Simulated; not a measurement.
# NiCu, PBEsol +U with spin-orbit coupling: a self-consistent calculation at fixed positions

Program: an electronic-structure code (development build), plane waves with its own PAW datasets. The cell is a known structure type with other elements put in, at an estimated volume. It was generated, and needn't be a real material.

## Input

Lengths are in Å, energies in eV and positions fractional. Keys for the starting density, mixing and convergence are left out.

```yaml
crystal:
  lattice:
    - [2.61331, 0.0, 0.0]
    - [0.0, 2.61331, 0.0]
    - [0.0, 0.0, 2.749009]
  atoms:
    - { symbol: Ni, position: [0.5, 0.5, 0.5] }
    - { symbol: Cu, position: [0.0, 0.0, 0.0] }
kpoints:
  mp_grid: { grid: [7, 7, 7], shift: [0.0, 0.0, 0.5] }
magnetization:
  noncollinear: true
  spin_orbit: true
scf:
  occupations: { method: fermi_dirac }
hamiltonian:
  pseudopotentials: { kind: paw_fr }
  xc: pbesol
  hubbard:
    projectors: all-electron-ortho-atomic
    sites: [{ species: Cu, l: d, u: 4.82, j: 0.61 }]
basis:
  ecutwfc: 420
```

## Result

- Free energy: -12393.4562 eV per cell, -6196.7281 eV per atom (its zero depends on the PAW datasets)
- Energy extrapolated to zero smearing: -12393.4171 eV per cell
- Valence electrons: 37
- k-points at the start of the run: 40
- Spin: spinor wavefunctions, with every site's spin moment under 0.01 μB

Electrons near each atom are the smooth valence density's integral over a sphere (radii in Å: Ni 1.38, Cu 1.40). The spheres may overlap, only waves up to 11 Å⁻¹ are summed, and the values aren't ionic charges.

| Atom | Electrons |
|---|---|
| Ni 1 | 18.29 |
| Cu 2 | 19.53 |

Eigenvalues of the Hubbard occupation matrices (spin and orbital together):

- Cu 2 3d: 0.97 0.97 0.97 0.97 0.97 0.97 0.99 0.99 0.99 0.99

Long-wave Fourier components of the smooth valence density, as the integral over the cell of the density times exp(-iG·r), in electrons:

| h k l | d, Å | Re | Im |
|---|---|---|---|
| 0 0 1 | 2.749 | 0.97 | 0.00 |
| 0 1 0 | 2.613 | 0.97 | 0.00 |
| 1 0 0 | 2.613 | 0.97 | 0.00 |
| 0 1 1 | 1.894 | 20.8 | 0.00 |
| 0 1 -1 | 1.894 | 20.8 | 0.00 |
| 1 0 1 | 1.894 | 20.8 | 0.00 |
| 1 0 -1 | 1.894 | 20.8 | 0.00 |
| 1 1 0 | 1.848 | 20.4 | 0.00 |
| 1 -1 0 | 1.848 | 20.4 | 0.00 |
| 1 1 1 | 1.534 | 0.77 | 0.00 |
| 1 1 -1 | 1.534 | 0.77 | 0.00 |
| 1 -1 1 | 1.534 | 0.77 | 0.00 |
| 1 -1 -1 | 1.534 | 0.77 | 0.00 |
| 0 0 2 | 1.375 | 14.6 | 0.00 |

This state isn't known to be the ground state.
